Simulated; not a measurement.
# SrBr3Fe, PBEsol with spin-orbit coupling: a self-consistent calculation at fixed positions

Program: an electronic-structure code (development build), plane waves with its own PAW datasets. The cell is a known structure type with other elements put in, then strained and with its atoms displaced. It was generated, and needn't be a real material.

## Input

Lengths are in Å, energies in eV and positions fractional. Keys for the starting density, mixing and convergence are left out.

```yaml
crystal:
  lattice:
    - [0.079628, 4.682964, 0.040794]
    - [4.627274, 0.079628, 0.027665]
    - [2.3162, 2.326366, -6.296052]
  atoms:
    - { symbol: Sr, position: [0.963484, 0.991381, 0.02643] }
    - { symbol: Br, position: [0.606675, 0.590662, 0.797559] }
    - { symbol: Br, position: [0.386645, 0.403024, 0.212309] }
    - { symbol: Br, position: [0.698103, 0.30936, 0.52268] }
    - { symbol: Fe, position: [0.267995, 0.745148, 0.491376], spin: 4, spin_axis: [0.3262, 0.32763, -0.88671] }
kpoints:
  mp_grid: { grid: [4, 4, 3], shift: [0.0, 0.0, 0.0] }
magnetization:
  noncollinear: true
  spin_orbit: true
scf:
  occupations: { method: fermi_dirac, width: 0.0854 }
hamiltonian:
  pseudopotentials: { kind: paw_fr }
  xc: pbesol
basis:
  ecutwfc: 420
```

## Result

- Free energy: -16152.0890 eV per cell, -3230.4178 eV per atom (its zero depends on the PAW datasets)
- Energy extrapolated to zero smearing: -16152.0465 eV per cell
- Valence electrons: 47
- k-points at the start of the run: 48
- Spin: spinor wavefunctions
- Total spin moment of the cell: about (3.1, -0.1, -0.9) μB

Electrons near each atom are the smooth valence density's integral over a sphere (radii in Å: Sr 1.40, Br 1.40, Fe 1.40). The spheres may overlap, only waves up to 11 Å⁻¹ are summed, and the values aren't ionic charges. The spin moments are the program's own, under a smooth weight round each atom that overlaps its neighbours', so an atom can show some of a neighbour's spin and they needn't add up to the total.

| Atom | Electrons | Spin moment (x, y, z), μB |
|---|---|---|
| Sr 1 | 7.90 | -0.02, 0.00, 0.01 |
| Br 2 | 6.16 | 0.04, 0.00, -0.01 |
| Br 3 | 6.12 | 0.04, 0.00, -0.01 |
| Br 4 | 6.11 | 0.06, 0.00, -0.02 |
| Fe 5 | 14.84 | 2.77, -0.06, -0.82 |

Long-wave Fourier components of the smooth valence density, as its integral over the cell times exp(-iG·r), in electrons:

| h k l | d, Å | Re | Im |
|---|---|---|---|
| 0 0 1 | 6.329 | -9.55 | -1.40 |
| 1 0 0 | 4.415 | -3.96 | -7.47 |
| 1 0 1 | 4.366 | 0.40 | 9.19 |
| 0 1 0 | 4.360 | -3.37 | 9.20 |
| 0 1 1 | 4.328 | 2.76 | -9.83 |
| 1 1 1 | 3.347 | -3.45 | 1.61 |
| 1 -1 0 | 3.235 | -2.89 | 0.53 |
| 0 0 2 | 3.165 | 13.8 | -0.78 |
| 1 0 -1 | 3.161 | 10.4 | 10.7 |
| 0 1 -1 | 3.135 | 7.03 | -7.42 |
| 1 0 2 | 3.108 | 6.55 | -9.11 |
| 0 1 2 | 3.100 | 3.64 | 7.61 |
| 1 1 0 | 2.984 | 20.1 | 0.28 |
| 1 1 2 | 2.934 | 19.7 | -0.80 |

This state isn't known to be the ground state.
